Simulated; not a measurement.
# F6BaPb, PBE: a self-consistent calculation at fixed positions

Program: an electronic-structure code (development build), plane waves with its own PAW datasets. The cell is strained, with displaced atoms. It was generated, and needn't be a real material.

## Input

Lengths are in Å, energies in eV and positions fractional. Keys for the starting density, mixing and convergence are left out.

```yaml
crystal:
  lattice:
    - [5.174968, 0.016937, 0.013213]
    - [-0.59861, 4.995894, -0.014358]
    - [-0.604697, -0.689281, 4.942958]
  atoms:
    - { symbol: F, position: [0.255341, 0.275255, 0.873595] }
    - { symbol: F, position: [0.854675, 0.272435, 0.263293] }
    - { symbol: F, position: [0.263724, 0.852979, 0.278451] }
    - { symbol: F, position: [0.720498, 0.745493, 0.122287] }
    - { symbol: F, position: [0.72956, 0.117106, 0.728667] }
    - { symbol: F, position: [0.139664, 0.720568, 0.761835] }
    - { symbol: Ba, position: [0.505961, 0.51009, 0.516665] }
    - { symbol: Pb, position: [0.991649, 0.997241, 0.007964] }
kpoints:
  mp_grid: { grid: [4, 4, 4], shift: [0.5, 0.5, 0.5] }
magnetization:
  spin_polarized: false
scf:
  occupations: { method: methfessel_paxton, width: 0.0641 }
  lower_state_search: "off"
hamiltonian:
  pseudopotentials: { kind: paw }
  xc: pbe
basis:
  ecutwfc: 420
```

## Result

- Free energy: -22709.8955 eV per cell, -2838.7369 eV per atom (its zero depends on the PAW datasets)
- Energy extrapolated to zero smearing: -22709.8955 eV per cell
- Valence electrons: 66
- k-points at the start of the run: 32
- Spin: not polarised

Electrons near each atom are the smooth valence density's integral over a sphere (radii in Å: F 0.96, Ba 1.40, Pb 1.40). The spheres may overlap, only waves up to 11 Å⁻¹ are summed, and the values aren't ionic charges.

| Atom | Electrons |
|---|---|
| F 1 | 6.70 |
| F 2 | 6.72 |
| F 3 | 6.70 |
| F 4 | 6.74 |
| F 5 | 6.72 |
| F 6 | 6.72 |
| Ba 7 | 7.32 |
| Pb 8 | 12.49 |

Long-wave Fourier components of the smooth valence density, as the integral over the cell of the density times exp(-iG·r), in electrons:

| h k l | d, Å | Re | Im |
|---|---|---|---|
| 1 0 0 | 5.093 | 9.48 | 0.78 |
| 0 1 0 | 4.949 | 9.59 | 1.44 |
| 0 0 1 | 4.943 | 11.3 | 0.32 |
| 1 0 -1 | 3.813 | 6.92 | 0.25 |
| 1 -1 0 | 3.810 | 5.36 | 2.90 |
| 0 1 -1 | 3.772 | 6.19 | 1.53 |
| 1 1 0 | 3.335 | 16.2 | 1.20 |
| 1 0 1 | 3.330 | 17.2 | -0.48 |
| 0 1 1 | 3.275 | 15.1 | -0.15 |
| 1 1 -1 | 3.034 | 12.9 | 2.86 |
| 1 -1 1 | 3.028 | 12.2 | 1.45 |
| 1 -1 -1 | 3.007 | 14.0 | 0.34 |
| 1 1 1 | 2.557 | -20.3 | -0.05 |
| 2 0 0 | 2.547 | -12.8 | -1.50 |

This state isn't known to be the ground state.
